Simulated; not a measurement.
# LiBF4Ge, a composed functional: a self-consistent calculation at fixed positions

Program: an electronic-structure code (development build), plane waves with its own PAW datasets. The cell is a slab in vacuum. It was generated, and needn't be a real material.

## Input

Lengths are in Å, energies in eV and positions fractional. Keys for the starting density, mixing and convergence are left out.

```yaml
crystal:
  lattice:
    - [4.851125, 0.0, 0.0]
    - [2.324362, -4.029702, 0.0]
    - [0.0, 0.0, 12.085754]
  atoms:
    - { symbol: Li, position: [0.475794, 0.452867, 0.030778] }
    - { symbol: B, position: [0.085048, 0.124287, 0.123055] }
    - { symbol: F, position: [0.660836, 0.109383, 0.302348] }
    - { symbol: F, position: [0.768557, 0.939714, 0.070408] }
    - { symbol: F, position: [0.465898, 0.678724, 0.194275] }
    - { symbol: F, position: [0.063446, 0.497902, 0.255017] }
    - { symbol: Ge, position: [0.718995, 0.794799, 0.19721] }
kpoints:
  mp_grid: { grid: [4, 5, 1], shift: [0.5, 0.0, 0.0] }
magnetization:
  spin_polarized: false
scf:
  occupations: { method: cold, width: 0.158 }
  lower_state_search: "off"
hamiltonian:
  pseudopotentials: { kind: paw }
  xc: { exchange: { pbe: 0.4, rpw86: 0.6 }, correlation: lda }
total_charge: 2
basis:
  ecutwfc: 420
```

## Result

- Free energy: -7991.8043 eV per cell, -1141.6863 eV per atom (its zero depends on the PAW datasets)
- Energy extrapolated to zero smearing: -7991.8043 eV per cell
- Valence electrons: 46
- k-points at the start of the run: 10
- Spin: not polarised

Electrons near each atom are the smooth valence density's integral over a sphere (radii in Å: Li 1.40, B 1.15, F 0.96, Ge 1.40). The spheres may overlap, only waves up to 11 Å⁻¹ are summed, and the values aren't ionic charges.

| Atom | Electrons |
|---|---|
| Li 1 | 2.26 |
| B 2 | 1.81 |
| F 3 | 6.52 |
| F 4 | 6.71 |
| F 5 | 6.84 |
| F 6 | 6.67 |
| Ge 7 | 15.53 |

Long-wave Fourier components of the smooth valence density, as its integral over the cell times exp(-iG·r), in electrons:

| h k l | d, Å | Re | Im |
|---|---|---|---|
| 0 0 1 | 12.086 | 14.4 | -37.1 |
| 0 0 2 | 6.043 | -20.0 | -15.4 |
| 1 0 0 | 4.202 | -5.50 | 17.1 |
| 1 1 0 | 4.110 | -11.3 | 9.76 |
| 0 1 0 | 4.030 | 3.86 | 12.3 |
| 0 0 3 | 4.029 | -6.88 | 9.96 |
| 1 0 1 | 3.969 | 11.0 | 10.2 |
| 1 0 -1 | 3.969 | -15.3 | 1.93 |
| 1 1 1 | 3.891 | 4.31 | 13.1 |
| 1 1 -1 | 3.891 | -7.75 | -9.59 |
| 0 1 1 | 3.823 | 13.7 | 5.56 |
| 0 1 -1 | 3.823 | -8.20 | 8.44 |
| 1 0 2 | 3.450 | 7.93 | -2.70 |
| 1 0 -2 | 3.450 | -4.48 | -7.59 |

This state isn't known to be the ground state.
